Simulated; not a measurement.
# BDyPd3, PBE: a self-consistent calculation at fixed positions

Program: an electronic-structure code (development build), plane waves with its own PAW datasets. The cell is a known structure type with other elements put in, at an estimated volume. It was generated, and needn't be a real material.

## Input

Lengths are in Å, energies in eV and positions fractional. Keys for the starting density, mixing and convergence are left out.

```yaml
crystal:
  lattice:
    - [4.11880405, 0.0, 0.0]
    - [0.0, 4.11880405, 0.0]
    - [0.0, 0.0, 4.11880405]
  atoms:
    - { symbol: B, position: [0.5, 0.5, 0.5] }
    - { symbol: Dy, position: [0.0, 0.0, 0.0] }
    - { symbol: Pd, position: [0.0, 0.5, 0.5] }
    - { symbol: Pd, position: [0.5, 0.0, 0.5] }
    - { symbol: Pd, position: [0.5, 0.5, 0.0] }
kpoints:
  mp_grid: { grid: [5, 5, 5], shift: [0.5, 0.5, 0.5] }
magnetization:
  spin_polarized: true
scf:
  occupations: { method: fermi_dirac, width: 0.0119 }
hamiltonian:
  pseudopotentials: { kind: paw }
  xc: pbe
basis:
  ecutwfc: 420
```

## Result

- Free energy: -31681.9434 eV per cell, -6336.3887 eV per atom (its zero depends on the PAW datasets)
- Energy extrapolated to zero smearing: -31681.9407 eV per cell
- Valence electrons: 77
- k-points at the start of the run: 63 (the crystal's symmetry wasn't imposed)
- Spin: collinear
- Total spin moment of the cell: about 5.0 μB

Electrons near each atom are the smooth valence density's integral over a sphere (radii in Å: B 1.15, Dy 1.40, Pd 1.40). The spheres may overlap, only waves up to 11 Å⁻¹ are summed, and the values aren't ionic charges. The spin moments are the program's own, from other spheres that don't overlap.

| Atom | Electrons | Spin moment, μB |
|---|---|---|
| B 1 | 3.52 | 0.04 |
| Dy 2 | 17.99 | 4.64 |
| Pd 3 | 17.73 | 0.04 |
| Pd 4 | 17.72 | 0.04 |
| Pd 5 | 17.73 | 0.04 |

Long-wave Fourier components of the smooth valence density, as its integral over the cell times exp(-iG·r), in electrons:

| h k l | d, Å | Re | Im |
|---|---|---|---|
| 0 0 1 | 4.119 | -0.92 | 0.00 |
| 0 1 0 | 4.119 | -0.92 | 0.00 |
| 1 0 0 | 4.119 | -0.92 | 0.00 |
| 0 1 1 | 2.912 | 2.25 | 0.00 |
| 0 1 -1 | 2.912 | 2.25 | 0.00 |
| 1 0 1 | 2.912 | 2.25 | 0.00 |
| 1 0 -1 | 2.912 | 2.25 | 0.00 |
| 1 1 0 | 2.912 | 2.25 | 0.00 |
| 1 -1 0 | 2.912 | 2.25 | 0.00 |
| 1 1 1 | 2.378 | 37.3 | 0.00 |
| 1 1 -1 | 2.378 | 37.3 | 0.00 |
| 1 -1 1 | 2.378 | 37.3 | 0.00 |
| 1 -1 -1 | 2.378 | 37.3 | 0.00 |
| 0 0 2 | 2.059 | 32.5 | 0.00 |

This state isn't known to be the ground state. An open f shell has many self-consistent states, and a run often ends in a higher one.
